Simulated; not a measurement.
# Na4S4C4N4, PBE: a self-consistent calculation at fixed positions

Program: an electronic-structure code (development build), plane waves with its own PAW datasets. The cell is disordered. It was generated, and needn't be a real material.

## Input

Lengths are in Å, energies in eV and positions fractional. Keys for the starting density, mixing and convergence are left out.

```yaml
crystal:
  lattice:
    - [6.519826, 0.291929, 0.364552]
    - [-1.875566, 7.868604, -0.674194]
    - [0.665551, -0.661172, 6.503636]
  atoms:
    - { symbol: Na, position: [0.127002, 0.347331, 0.822708] }
    - { symbol: Na, position: [0.057528, 0.767386, 0.066539] }
    - { symbol: Na, position: [0.547046, 0.901639, 0.268497] }
    - { symbol: Na, position: [0.671152, 0.505278, 0.770495] }
    - { symbol: S, position: [0.68515, 0.567938, 0.317616] }
    - { symbol: S, position: [0.128906, 0.031691, 0.469696] }
    - { symbol: S, position: [0.02948, 0.462031, 0.398831] }
    - { symbol: S, position: [0.969818, 0.142042, 0.181352] }
    - { symbol: C, position: [0.366918, 0.653791, 0.539941] }
    - { symbol: C, position: [0.697309, 0.217192, 0.001988] }
    - { symbol: C, position: [0.353959, 0.543498, 0.167713] }
    - { symbol: C, position: [0.661637, 0.270855, 0.356873] }
    - { symbol: "N", position: [0.493077, 0.818489, 0.825519] }
    - { symbol: "N", position: [0.265752, 0.958993, 0.755475] }
    - { symbol: "N", position: [0.4664, 0.165514, 0.622165] }
    - { symbol: "N", position: [0.70684, 0.010976, 0.66824] }
kpoints:
  mp_grid: { grid: [3, 3, 3], shift: [0.5, 0.5, 0.0] }
magnetization:
  spin_polarized: false
scf:
  occupations: { method: fermi_dirac }
  lower_state_search: "off"
hamiltonian:
  pseudopotentials: { kind: paw }
  xc: pbe
basis:
  ecutwfc: 420
```

## Result

- Free energy: -12058.6747 eV per cell, -753.6672 eV per atom (its zero depends on the PAW datasets)
- Energy extrapolated to zero smearing: -12058.4917 eV per cell
- Valence electrons: 96
- k-points at the start of the run: 14
- Spin: not polarised

Electrons near each atom are the smooth valence density's integral over a sphere (radii in Å: Na 1.40, S 1.32, C 1.06, N 1.02). The spheres may overlap, only waves up to 11 Å⁻¹ are summed, and the values aren't ionic charges.

| Atom | Electrons |
|---|---|
| Na 1 | 8.14 |
| Na 2 | 8.14 |
| Na 3 | 8.17 |
| Na 4 | 8.14 |
| S 5 | 4.98 |
| S 6 | 4.90 |
| S 7 | 4.95 |
| S 8 | 4.97 |
| C 9 | 2.96 |
| C 10 | 2.95 |
| C 11 | 3.03 |
| C 12 | 3.01 |
| N 13 | 4.19 |
| N 14 | 4.15 |
| N 15 | 4.19 |
| N 16 | 4.10 |

Long-wave Fourier components of the smooth valence density, as its integral over the cell times exp(-iG·r), in electrons:

| h k l | d, Å | Re | Im |
|---|---|---|---|
| 0 1 0 | 7.837 | 1.58 | 0.16 |
| 0 0 1 | 6.389 | -1.48 | 1.79 |
| 1 0 0 | 6.371 | -5.42 | 1.30 |
| 0 1 -1 | 5.455 | -9.04 | 6.06 |
| 1 -1 0 | 5.403 | -7.86 | 3.41 |
| 1 0 1 | 4.802 | 12.5 | -6.62 |
| 1 -1 1 | 4.672 | 3.79 | 3.54 |
| 1 1 0 | 4.584 | -0.20 | -10.8 |
| 0 1 1 | 4.567 | 4.28 | 2.39 |
| 1 0 -1 | 4.268 | 3.68 | 3.51 |
| 0 2 0 | 3.919 | 7.10 | 5.31 |
| 1 1 -1 | 3.761 | -1.80 | 8.90 |
| 1 -1 -1 | 3.735 | -4.09 | -3.21 |
| 1 1 1 | 3.689 | 10.1 | -0.06 |

This state isn't known to be the ground state.
